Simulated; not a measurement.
# Rb2I6Pt, a composed functional: a self-consistent calculation at fixed positions

Program: an electronic-structure code (development build), plane waves with its own PAW datasets. The cell is disordered. It was generated, and needn't be a real material.

## Input

Lengths are in Å, energies in eV and positions fractional. Keys for the starting density, mixing and convergence are left out.

```yaml
crystal:
  lattice:
    - [7.31338, -0.264349, 1.358271]
    - [-0.681472, 7.262475, -0.117523]
    - [-1.651331, -0.365556, 7.248255]
  atoms:
    - { symbol: Rb, position: [0.474875, 0.688622, 0.442438] }
    - { symbol: Rb, position: [0.041046, 0.306862, 0.075383] }
    - { symbol: I, position: [0.821815, 0.069856, 0.638656] }
    - { symbol: I, position: [0.226489, 0.228656, 0.549788] }
    - { symbol: I, position: [0.980505, 0.7527, 0.347383] }
    - { symbol: I, position: [0.549174, 0.193155, 0.271474] }
    - { symbol: I, position: [0.694422, 0.866258, 0.016195] }
    - { symbol: I, position: [0.208503, 0.889939, 0.823966] }
    - { symbol: Pt, position: [0.554553, 0.307872, 0.854897] }
kpoints:
  mp_grid: { grid: [3, 3, 3], shift: [0.5, 0.0, 0.5] }
magnetization:
  spin_polarized: false
scf:
  occupations: { method: fermi_dirac }
  lower_state_search: "off"
hamiltonian:
  pseudopotentials: { kind: paw }
  xc: { exchange: { b88: 0.58, slater: 0.42 }, correlation: pbe }
basis:
  ecutwfc: 420
```

## Result

- Free energy: -63428.7247 eV per cell, -7047.6361 eV per atom (its zero depends on the PAW datasets)
- Energy extrapolated to zero smearing: -63428.5348 eV per cell
- Valence electrons: 138
- k-points at the start of the run: 14
- Spin: not polarised

Electrons near each atom are the smooth valence density's integral over a sphere (radii in Å: Rb 1.40, I 1.40, Pt 1.40). The spheres may overlap, only waves up to 11 Å⁻¹ are summed, and the values aren't ionic charges.

| Atom | Electrons |
|---|---|
| Rb 1 | 7.43 |
| Rb 2 | 7.43 |
| I 3 | 14.94 |
| I 4 | 14.96 |
| I 5 | 15.01 |
| I 6 | 14.96 |
| I 7 | 14.94 |
| I 8 | 14.99 |
| Pt 9 | 16.50 |

Long-wave Fourier components of the smooth valence density, as the integral over the cell of the density times exp(-iG·r), in electrons:

| h k l | d, Å | Re | Im |
|---|---|---|---|
| 0 0 1 | 7.428 | -3.49 | 7.74 |
| 1 0 0 | 7.372 | -7.30 | 7.16 |
| 0 1 0 | 7.224 | 32.3 | -14.8 |
| 1 -1 0 | 5.538 | 9.46 | -13.6 |
| 1 0 -1 | 5.354 | -20.9 | 14.2 |
| 0 1 -1 | 5.312 | -10.4 | -6.42 |
| 1 0 1 | 5.120 | -3.63 | 12.0 |
| 0 1 1 | 5.056 | 11.3 | 16.7 |
| 1 1 0 | 4.850 | 3.05 | 29.6 |
| 1 -1 1 | 4.449 | -13.5 | 2.66 |
| 1 -1 -1 | 4.431 | -7.18 | -7.55 |
| 1 1 -1 | 4.182 | -13.9 | -26.1 |
| 1 1 1 | 3.950 | 11.4 | 20.2 |
| 0 0 2 | 3.714 | 0.35 | 14.6 |

This state isn't known to be the ground state.
